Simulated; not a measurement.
# I2Nd2C8, a composed functional: a self-consistent calculation at fixed positions

Program: an electronic-structure code (development build), plane waves with its own PAW datasets. The cell is a known structure type with other elements put in, at an estimated volume. It was generated, and needn't be a real material.

## Input

Lengths are in Å, energies in eV and positions fractional. Keys for the starting density, mixing and convergence are left out.

```yaml
crystal:
  lattice:
    - [0.0, 5.421834, 0.0]
    - [5.421834, 0.0, 0.0]
    - [2.710917, 2.710917, -6.076667]
  atoms:
    - { symbol: I, position: [0.0, 0.0, 0.0] }
    - { symbol: I, position: [0.75, 0.25, 0.5] }
    - { symbol: Nd, position: [0.5, 0.5, 0.0] }
    - { symbol: Nd, position: [0.25, 0.75, 0.5] }
    - { symbol: C, position: [0.248, 0.309, 0.822] }
    - { symbol: C, position: [0.059, 0.18, 0.322] }
    - { symbol: C, position: [0.93, 0.869, 0.822] }
    - { symbol: C, position: [0.619, 0.498, 0.322] }
    - { symbol: C, position: [0.502, 0.941, 0.678] }
    - { symbol: C, position: [0.691, 0.07, 0.178] }
    - { symbol: C, position: [0.82, 0.381, 0.678] }
    - { symbol: C, position: [0.131, 0.752, 0.178] }
kpoints:
  mp_grid: { grid: [4, 4, 3], shift: [0.0, 0.0, 0.5] }
magnetization:
  spin_polarized: false
scf:
  occupations: { method: fermi_dirac }
  lower_state_search: standard
hamiltonian:
  pseudopotentials: { kind: paw }
  xc: { exchange: r2scan, correlation: pbesol }
basis:
  ecutwfc: 500
```

## Result

- Free energy: -31767.1909 eV per cell, -2647.2659 eV per atom (its zero depends on the PAW datasets)
- Energy extrapolated to zero smearing: -31766.9135 eV per cell
- Valence electrons: 94
- k-points at the start of the run: 26
- Spin: not polarised

Electrons near each atom are the smooth valence density's integral over a sphere (radii in Å: I 1.40, Nd 1.40, C 1.06). The spheres may overlap, only waves up to 11 Å⁻¹ are summed, and the values aren't ionic charges.

| Atom | Electrons |
|---|---|
| I 1 | 16.55 |
| I 2 | 16.55 |
| Nd 3 | 11.44 |
| Nd 4 | 11.44 |
| C 5 | 3.81 |
| C 6 | 3.81 |
| C 7 | 3.82 |
| C 8 | 3.82 |
| C 9 | 3.81 |
| C 10 | 3.81 |
| C 11 | 3.82 |
| C 12 | 3.82 |

Long-wave Fourier components of the smooth valence density, as its integral over the cell times exp(-iG·r), in electrons:

| h k l | d, Å | Re | Im |
|---|---|---|---|
| 0 1 0 | 4.952 | 6.07 | -6.07 |
| 0 1 1 | 4.952 | 6.08 | 6.08 |
| 1 0 0 | 4.952 | 6.08 | 6.08 |
| 1 0 1 | 4.952 | 6.08 | -6.08 |
| 0 1 2 | 3.245 | 4.76 | -4.76 |
| 0 1 -1 | 3.245 | 4.77 | 4.77 |
| 1 0 2 | 3.245 | 4.78 | 4.78 |
| 1 0 -1 | 3.245 | 4.76 | -4.76 |
| 1 1 0 | 3.242 | 36.1 | 0.00 |
| 1 1 2 | 3.242 | 36.0 | 0.00 |
| 1 -1 1 | 3.242 | 36.0 | 0.00 |
| 1 -1 -1 | 3.242 | 36.1 | 0.00 |
| 0 0 2 | 3.038 | 21.0 | 0.00 |
| 0 2 1 | 2.711 | 18.0 | 0.00 |

This state isn't known to be the ground state.
